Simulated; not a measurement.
# Pb2Au2Ho2, PBE: a self-consistent calculation at fixed positions

Program: an electronic-structure code (development build), plane waves with its own PAW datasets. The cell is disordered. It was generated, and needn't be a real material.

## Input

Lengths are in Å, energies in eV and positions fractional. Keys for the starting density, mixing and convergence are left out.

```yaml
crystal:
  lattice:
    - [5.58503, -0.441389, -1.027426]
    - [0.038871, 4.975851, -0.984547]
    - [1.047161, 0.670234, 5.332853]
  atoms:
    - { symbol: Pb, position: [0.272514, 0.174837, 0.65585] }
    - { symbol: Pb, position: [0.320024, 0.34526, 0.173681] }
    - { symbol: Au, position: [0.536016, 0.833553, 0.111327] }
    - { symbol: Au, position: [0.447081, 0.679942, 0.628125] }
    - { symbol: Ho, position: [0.779137, 0.249617, 0.455314] }
    - { symbol: Ho, position: [0.03462, 0.822386, 0.028435] }
kpoints:
  mp_grid: { grid: [3, 4, 4], shift: [0.0, 0.5, 0.5] }
magnetization:
  spin_polarized: false
scf:
  occupations: { method: fermi_dirac }
  lower_state_search: "off"
hamiltonian:
  pseudopotentials: { kind: paw }
  xc: pbe
basis:
  ecutwfc: 420
```

## Result

- Free energy: -72745.7340 eV per cell, -12124.2890 eV per atom (its zero depends on the PAW datasets)
- Energy extrapolated to zero smearing: -72745.0202 eV per cell
- Valence electrons: 108
- k-points at the start of the run: 24
- Spin: not polarised

Electrons near each atom are the smooth valence density's integral over a sphere (radii in Å: Pb 1.40, Au 1.40, Ho 1.40). The spheres may overlap, only waves up to 11 Å⁻¹ are summed, and the values aren't ionic charges.

| Atom | Electrons |
|---|---|
| Pb 1 | 12.31 |
| Pb 2 | 12.28 |
| Au 3 | 17.94 |
| Au 4 | 17.92 |
| Ho 5 | 18.97 |
| Ho 6 | 19.00 |

Long-wave Fourier components of the smooth valence density, as its integral over the cell times exp(-iG·r), in electrons:

| h k l | d, Å | Re | Im |
|---|---|---|---|
| 1 0 0 | 5.693 | -17.2 | -9.56 |
| 0 0 1 | 5.463 | 0.51 | -7.56 |
| 0 1 0 | 5.058 | 7.80 | 7.53 |
| 1 0 1 | 3.942 | 19.4 | -13.2 |
| 1 0 -1 | 3.942 | 0.72 | -9.56 |
| 1 -1 0 | 3.845 | 2.58 | 11.2 |
| 0 1 -1 | 3.843 | 14.6 | 32.3 |
| 1 1 0 | 3.720 | 11.8 | -5.74 |
| 0 1 1 | 3.593 | 8.06 | 27.5 |
| 1 -1 1 | 3.224 | 15.0 | -7.34 |
| 1 1 -1 | 3.148 | -24.6 | 13.4 |
| 1 -1 -1 | 3.071 | 10.7 | -17.0 |
| 1 1 1 | 3.006 | -4.54 | 19.8 |
| 2 0 0 | 2.846 | 7.19 | 8.26 |

This state isn't known to be the ground state.
